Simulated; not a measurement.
# Ca2C2N4, PBE: a self-consistent calculation at fixed positions

Program: an electronic-structure code (development build), plane waves with its own PAW datasets. The cell is strained, with displaced atoms. It was generated, and needn't be a real material.

## Input

Lengths are in Å, energies in eV and positions fractional. Keys for the starting density, mixing and convergence are left out.

```yaml
crystal:
  lattice:
    - [1.279641, -3.433686, -0.107154]
    - [1.421534, 0.325609, -6.320754]
    - [4.149786, 1.610038, 3.128015]
  atoms:
    - { symbol: Ca, position: [0.00208, 0.022058, 0.99811] }
    - { symbol: Ca, position: [0.520822, 0.501611, 0.002561] }
    - { symbol: C, position: [0.496775, 0.98981, 0.513682] }
    - { symbol: C, position: [0.996736, 0.517067, 0.506835] }
    - { symbol: "N", position: [0.999886, 0.422006, 0.255959] }
    - { symbol: "N", position: [0.483439, 0.914112, 0.243835] }
    - { symbol: "N", position: [0.505549, 0.075177, 0.758221] }
    - { symbol: "N", position: [0.992315, 0.581351, 0.746575] }
kpoints:
  mp_grid: { grid: [5, 3, 4], shift: [0.0, 0.5, 0.5] }
magnetization:
  spin_polarized: false
scf:
  occupations: { method: fermi_dirac }
  lower_state_search: "off"
hamiltonian:
  pseudopotentials: { kind: paw }
  xc: pbe
basis:
  ecutwfc: 420
```

## Result

- Free energy: -5677.8685 eV per cell, -709.7336 eV per atom (its zero depends on the PAW datasets)
- Energy extrapolated to zero smearing: -5677.8685 eV per cell
- Valence electrons: 48
- k-points at the start of the run: 30
- Spin: not polarised

Electrons near each atom are the smooth valence density's integral over a sphere (radii in Å: Ca 1.40, C 1.06, N 1.02). The spheres may overlap, only waves up to 11 Å⁻¹ are summed, and the values aren't ionic charges.

| Atom | Electrons |
|---|---|
| Ca 1 | 8.55 |
| Ca 2 | 8.51 |
| C 3 | 4.81 |
| C 4 | 5.18 |
| N 5 | 5.28 |
| N 6 | 5.06 |
| N 7 | 5.35 |
| N 8 | 5.37 |

Long-wave Fourier components of the smooth valence density, as the integral over the cell of the density times exp(-iG·r), in electrons:

| h k l | d, Å | Re | Im |
|---|---|---|---|
| 0 1 0 | 5.997 | -0.11 | -0.10 |
| 0 0 1 | 5.036 | 9.45 | 0.26 |
| 0 1 -1 | 4.865 | 0.51 | -1.97 |
| 1 0 0 | 3.660 | 0.13 | 0.69 |
| 0 1 1 | 3.293 | 0.43 | -0.70 |
| 1 1 0 | 3.198 | -5.47 | -2.22 |
| 0 2 -1 | 3.152 | -5.09 | -2.19 |
| 1 -1 0 | 3.055 | -5.49 | -0.40 |
| 0 2 0 | 2.998 | 22.7 | -1.70 |
| 1 1 -1 | 2.994 | 22.2 | -0.97 |
| 1 0 -1 | 2.970 | 0.16 | 0.64 |
| 1 0 1 | 2.952 | -1.12 | 0.65 |
| 1 -1 1 | 2.860 | 20.7 | -0.04 |
| 0 1 -2 | 2.716 | -0.52 | -0.77 |

This state isn't known to be the ground state.
